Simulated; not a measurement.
# Lu4N2, PBE: a self-consistent calculation at fixed positions

Program: an electronic-structure code (development build), plane waves with its own PAW datasets. The cell is a known structure type with other elements put in, then strained and with its atoms displaced. It was generated, and needn't be a real material.

## Input

Lengths are in Å, energies in eV and positions fractional. Keys for the starting density, mixing and convergence are left out.

```yaml
crystal:
  lattice:
    - [0.017368, 4.75642, 0.119729]
    - [4.720733, 0.017368, 0.056704]
    - [2.315047, 2.272867, -4.628037]
  atoms:
    - { symbol: Lu, position: [0.263914, 0.269, 0.46759] }
    - { symbol: Lu, position: [0.980259, 0.52461, 0.979398] }
    - { symbol: Lu, position: [0.482941, 0.015708, 0.018758] }
    - { symbol: Lu, position: [0.730497, 0.72738, 0.527642] }
    - { symbol: "N", position: [0.98999, 0.976666, 0.026121] }
    - { symbol: "N", position: [0.764028, 0.246597, 0.511815] }
kpoints:
  mp_grid: { grid: [4, 4, 4], shift: [0.0, 0.0, 0.0] }
magnetization:
  spin_polarized: false
scf:
  occupations: { method: fermi_dirac }
  lower_state_search: "off"
hamiltonian:
  pseudopotentials: { kind: paw }
  xc: pbe
basis:
  ecutwfc: 420
```

## Result

- Free energy: -59702.5801 eV per cell, -9950.4300 eV per atom (its zero depends on the PAW datasets)
- Energy extrapolated to zero smearing: -59702.5070 eV per cell
- Valence electrons: 110
- k-points at the start of the run: 36
- Spin: not polarised

Electrons near each atom are the smooth valence density's integral over a sphere (radii in Å: Lu 1.40, N 1.02). The spheres may overlap, only waves up to 11 Å⁻¹ are summed, and the values aren't ionic charges.

| Atom | Electrons |
|---|---|
| Lu 1 | 23.03 |
| Lu 2 | 23.06 |
| Lu 3 | 23.07 |
| Lu 4 | 23.08 |
| N 5 | 4.82 |
| N 6 | 4.83 |

Long-wave Fourier components of the smooth valence density, as its integral over the cell times exp(-iG·r), in electrons:

| h k l | d, Å | Re | Im |
|---|---|---|---|
| 0 0 1 | 4.711 | 0.40 | -0.77 |
| 1 0 0 | 4.329 | 0.24 | 4.73 |
| 0 1 0 | 4.260 | -0.94 | -2.48 |
| 0 1 1 | 4.181 | 1.59 | 0.16 |
| 1 0 1 | 4.161 | -0.54 | 0.64 |
| 1 1 1 | 3.360 | 0.15 | 2.52 |
| 1 -1 0 | 3.338 | 1.09 | -8.42 |
| 1 1 0 | 2.804 | -58.5 | -0.09 |
| 1 -1 -1 | 2.747 | -57.1 | -7.19 |
| 1 -1 1 | 2.700 | -56.0 | -9.85 |
| 1 0 -1 | 2.682 | 12.6 | -6.04 |
| 1 1 2 | 2.671 | -56.5 | -2.94 |
| 0 1 -1 | 2.643 | 13.2 | 8.71 |
| 0 1 2 | 2.587 | 9.36 | -9.87 |

This state isn't known to be the ground state.
